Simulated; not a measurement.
# Zn2Te2, r2SCAN: a self-consistent calculation at fixed positions

Program: an electronic-structure code (development build), plane waves with its own PAW datasets. The cell is a known structure type with other elements put in, then strained and with its atoms displaced. It was generated, and needn't be a real material.

## Input

Lengths are in Å, energies in eV and positions fractional. Keys for the starting density, mixing and convergence are left out.

```yaml
crystal:
  lattice:
    - [2.10343, 3.648565, 0.006659]
    - [-2.145174, 3.672666, -0.001832]
    - [0.013931, 0.004572, 6.919159]
  atoms:
    - { symbol: Zn, position: [0.409227, 0.208963, 0.02696] }
    - { symbol: Zn, position: [0.558663, 0.775227, 0.506682] }
    - { symbol: Te, position: [0.300939, 0.341188, 0.447081] }
    - { symbol: Te, position: [0.603837, 0.731145, 0.868384] }
kpoints:
  mp_grid: { grid: [5, 5, 3], shift: [0.0, 0.5, 0.5] }
magnetization:
  spin_polarized: false
scf:
  occupations: { method: fermi_dirac }
  lower_state_search: "off"
hamiltonian:
  pseudopotentials: { kind: paw }
  xc: r2scan
basis:
  ecutwfc: 500
```

## Result

- Free energy: -20639.6878 eV per cell, -5159.9220 eV per atom (its zero depends on the PAW datasets)
- Energy extrapolated to zero smearing: -20639.6878 eV per cell
- Valence electrons: 56
- k-points at the start of the run: 38
- Spin: not polarised

Electrons near each atom are the smooth valence density's integral over a sphere (radii in Å: Zn 1.40, Te 1.40). The spheres may overlap, only waves up to 11 Å⁻¹ are summed, and the values aren't ionic charges.

| Atom | Electrons |
|---|---|
| Zn 1 | 11.50 |
| Zn 2 | 11.78 |
| Te 3 | 14.44 |
| Te 4 | 14.52 |

Long-wave Fourier components of the smooth valence density, as the integral over the cell of the density times exp(-iG·r), in electrons:

| h k l | d, Å | Re | Im |
|---|---|---|---|
| 0 0 1 | 6.919 | -3.91 | 4.47 |
| 0 1 0 | 3.693 | -3.42 | 1.95 |
| 1 1 0 | 3.660 | -24.0 | -2.68 |
| 1 0 0 | 3.656 | -28.6 | -5.40 |
| 0 0 2 | 3.460 | 24.9 | 13.4 |
| 0 1 -1 | 3.262 | 17.2 | -2.77 |
| 0 1 1 | 3.254 | -6.75 | -1.52 |
| 1 0 1 | 3.238 | -10.0 | 1.40 |
| 1 1 1 | 3.237 | 10.8 | -0.70 |
| 1 1 -1 | 3.234 | -9.66 | 0.92 |
| 1 0 -1 | 3.227 | 7.01 | 9.26 |
| 0 1 -2 | 2.528 | 5.30 | -1.06 |
| 0 1 2 | 2.521 | -5.65 | -9.64 |
| 1 0 2 | 2.518 | -15.8 | -12.5 |

This state isn't known to be the ground state.
